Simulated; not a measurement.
# CrKP2S7, PBE: a self-consistent calculation at fixed positions

Program: an electronic-structure code (development build), plane waves with its own PAW datasets. The cell is strained, with displaced atoms. It was generated, and needn't be a real material.

## Input

Lengths are in Å, energies in eV and positions fractional. Keys for the starting density, mixing and convergence are left out.

```yaml
crystal:
  lattice:
    - [4.252292, 4.66841, 0.055501]
    - [4.165189, -4.591033, 0.006667]
    - [0.819864, -0.023858, -5.840645]
  atoms:
    - { symbol: Cr, position: [0.494146, 0.501853, 0.002266] }
    - { symbol: K, position: [0.102837, 0.897937, 0.498131] }
    - { symbol: P, position: [0.056069, 0.356459, 0.925686] }
    - { symbol: P, position: [0.642866, 0.948989, 0.07606] }
    - { symbol: S, position: [0.823236, 0.475912, 0.760696] }
    - { symbol: S, position: [0.524807, 0.175744, 0.238956] }
    - { symbol: S, position: [0.500513, 0.847669, 0.820015] }
    - { symbol: S, position: [0.14161, 0.492177, 0.177359] }
    - { symbol: S, position: [0.32438, 0.370647, 0.711082] }
    - { symbol: S, position: [0.628997, 0.682647, 0.281047] }
    - { symbol: S, position: [0.970407, 0.016263, 0.999315] }
kpoints:
  mp_grid: { grid: [3, 3, 3], shift: [0.0, 0.0, 0.5] }
magnetization:
  spin_polarized: false
scf:
  occupations: { method: fermi_dirac }
  lower_state_search: "off"
hamiltonian:
  pseudopotentials: { kind: paw }
  xc: pbe
basis:
  ecutwfc: 420
```

## Result

- Free energy: -12745.0605 eV per cell, -1158.6419 eV per atom (its zero depends on the PAW datasets)
- Energy extrapolated to zero smearing: -12744.9162 eV per cell
- Valence electrons: 75
- k-points at the start of the run: 14
- Spin: not polarised

Electrons near each atom are the smooth valence density's integral over a sphere (radii in Å: Cr 1.40, K 1.40, P 1.39, S 1.32). The spheres may overlap, only waves up to 11 Å⁻¹ are summed, and the values aren't ionic charges.

| Atom | Electrons |
|---|---|
| Cr 1 | 13.81 |
| K 2 | 7.83 |
| P 3 | 6.00 |
| P 4 | 6.11 |
| S 5 | 5.53 |
| S 6 | 5.60 |
| S 7 | 5.62 |
| S 8 | 5.70 |
| S 9 | 5.54 |
| S 10 | 5.65 |
| S 11 | 5.60 |

Long-wave Fourier components of the smooth valence density, as its integral over the cell times exp(-iG·r), in electrons:

| h k l | d, Å | Re | Im |
|---|---|---|---|
| 1 0 0 | 6.260 | -10.7 | -1.85 |
| 0 1 0 | 6.137 | -10.5 | 1.91 |
| 0 0 1 | 5.846 | 19.1 | -0.28 |
| 1 -1 0 | 4.629 | 13.5 | 3.73 |
| 1 0 1 | 4.483 | -9.54 | 7.72 |
| 0 1 1 | 4.472 | -9.89 | -7.61 |
| 1 1 0 | 4.172 | 6.36 | 0.40 |
| 1 0 -1 | 4.090 | -13.2 | 1.46 |
| 0 1 -1 | 4.029 | -13.1 | -1.15 |
| 1 -1 -1 | 3.648 | 7.28 | 12.6 |
| 1 1 1 | 3.630 | 9.18 | 0.61 |
| 1 -1 1 | 3.611 | 7.43 | 12.4 |
| 1 1 -1 | 3.202 | -1.88 | 0.20 |
| 2 0 0 | 3.130 | 16.0 | -8.13 |

This state isn't known to be the ground state.
